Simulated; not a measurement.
# Mo2Ru3Nd, PBE: a self-consistent calculation at fixed positions

Program: an electronic-structure code (development build), plane waves with its own PAW datasets. The cell is a known structure type with other elements put in, at an estimated volume. It was generated, and needn't be a real material.

## Input

Lengths are in Å, energies in eV and positions fractional. Keys for the starting density, mixing and convergence are left out.

```yaml
crystal:
  lattice:
    - [5.886752, 0.0, 0.0]
    - [-2.943376, 5.09808, 0.0]
    - [0.0, 0.0, 3.186885]
  atoms:
    - { symbol: Mo, position: [0.3333, 0.6667, 0.0] }
    - { symbol: Mo, position: [0.6666, 0.3333, 0.0] }
    - { symbol: Ru, position: [0.5, 0.0, 0.5] }
    - { symbol: Ru, position: [0.5, 0.5, 0.5] }
    - { symbol: Ru, position: [0.0, 0.5, 0.5] }
    - { symbol: Nd, position: [0.0, 0.0, 0.0] }
kpoints:
  mp_grid: { grid: [4, 4, 6], shift: [0.0, 0.0, 0.5] }
magnetization:
  spin_polarized: false
scf:
  occupations: { method: fermi_dirac }
  lower_state_search: "off"
hamiltonian:
  pseudopotentials: { kind: paw }
  xc: pbe
basis:
  ecutwfc: 420
```

## Result

- Free energy: -34872.3224 eV per cell, -5812.0537 eV per atom (its zero depends on the PAW datasets)
- Energy extrapolated to zero smearing: -34871.9712 eV per cell
- Valence electrons: 90
- k-points at the start of the run: 21
- Spin: not polarised

Electrons near each atom are the smooth valence density's integral over a sphere (radii in Å: Mo 1.40, Ru 1.40, Nd 1.40). The spheres may overlap, only waves up to 11 Å⁻¹ are summed, and the values aren't ionic charges.

| Atom | Electrons |
|---|---|
| Mo 1 | 13.81 |
| Mo 2 | 13.81 |
| Ru 3 | 15.95 |
| Ru 4 | 15.95 |
| Ru 5 | 15.95 |
| Nd 6 | 11.63 |

Long-wave Fourier components of the smooth valence density, as its integral over the cell times exp(-iG·r), in electrons:

| h k l | d, Å | Re | Im |
|---|---|---|---|
| 0 1 0 | 5.098 | -14.0 | 0.00 |
| 1 0 0 | 5.098 | -14.0 | 0.00 |
| 1 -1 0 | 5.098 | -14.0 | 0.00 |
| 0 0 1 | 3.187 | -7.12 | 0.00 |
| 1 1 0 | 2.943 | 12.0 | 0.00 |
| 1 -2 0 | 2.943 | 12.0 | 0.00 |
| 2 -1 0 | 2.943 | 12.0 | 0.01 |
| 0 1 1 | 2.702 | 7.47 | 0.00 |
| 0 1 -1 | 2.702 | 7.47 | 0.00 |
| 1 0 1 | 2.702 | 7.46 | 0.00 |
| 1 0 -1 | 2.702 | 7.46 | 0.00 |
| 1 -1 1 | 2.702 | 7.46 | 0.00 |
| 1 -1 -1 | 2.702 | 7.46 | 0.00 |
| 0 2 0 | 2.549 | 23.3 | 0.00 |

This state isn't known to be the ground state.
